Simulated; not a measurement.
# ErCo2Si2, PBE: a self-consistent calculation at fixed positions

Program: an electronic-structure code (development build), plane waves with its own PAW datasets. The cell is disordered. It was generated, and needn't be a real material.

## Input

Lengths are in Å, energies in eV and positions fractional. Keys for the starting density, mixing and convergence are left out.

```yaml
crystal:
  lattice:
    - [3.744802, 0.162201, -0.114658]
    - [0.171992, 4.488259, -0.123178]
    - [0.802779, 0.149254, 4.744371]
  atoms:
    - { symbol: Er, position: [0.198889, 0.594737, 0.301064] }
    - { symbol: Co, position: [0.06054, 0.855795, 0.794013] }
    - { symbol: Co, position: [0.494341, 0.051704, 0.985505] }
    - { symbol: Si, position: [0.576504, 0.098857, 0.444903] }
    - { symbol: Si, position: [0.787788, 0.448482, 0.93353] }
kpoints:
  mp_grid: { grid: [5, 4, 4], shift: [0.0, 0.0, 0.0] }
magnetization:
  spin_polarized: false
scf:
  occupations: { method: tetrahedron }
  lower_state_search: "off"
hamiltonian:
  pseudopotentials: { kind: paw }
  xc: pbe
basis:
  ecutwfc: 420
```

## Result

- Free energy: -23608.9475 eV per cell, -4721.7895 eV per atom (its zero depends on the PAW datasets)
- Valence electrons: 64
- k-points at the start of the run: 42
- Spin: not polarised

Electrons near each atom are the smooth valence density's integral over a sphere (radii in Å: Er 1.40, Co 1.39, Si 1.40). The spheres may overlap, only waves up to 11 Å⁻¹ are summed, and the values aren't ionic charges.

| Atom | Electrons |
|---|---|
| Er 1 | 20.33 |
| Co 2 | 16.97 |
| Co 3 | 17.16 |
| Si 4 | 3.31 |
| Si 5 | 3.59 |

Long-wave Fourier components of the smooth valence density, as its integral over the cell times exp(-iG·r), in electrons:

| h k l | d, Å | Re | Im |
|---|---|---|---|
| 0 0 1 | 4.768 | 13.2 | -1.43 |
| 0 1 0 | 4.478 | 7.92 | 14.9 |
| 1 0 0 | 3.702 | 3.04 | -18.8 |
| 0 1 -1 | 3.266 | 18.0 | -23.8 |
| 0 1 1 | 3.263 | 14.9 | 16.3 |
| 1 0 1 | 3.140 | -18.9 | 9.70 |
| 1 1 0 | 2.975 | 2.33 | 23.8 |
| 1 0 -1 | 2.747 | -1.25 | -3.10 |
| 1 -1 0 | 2.745 | -19.9 | -8.31 |
| 1 1 1 | 2.658 | -2.65 | 5.28 |
| 1 -1 1 | 2.492 | 11.9 | 2.00 |
| 1 1 -1 | 2.408 | -14.6 | -4.81 |
| 0 0 2 | 2.384 | -7.76 | 15.5 |
| 1 -1 -1 | 2.280 | -23.0 | -19.7 |

This state isn't known to be the ground state.
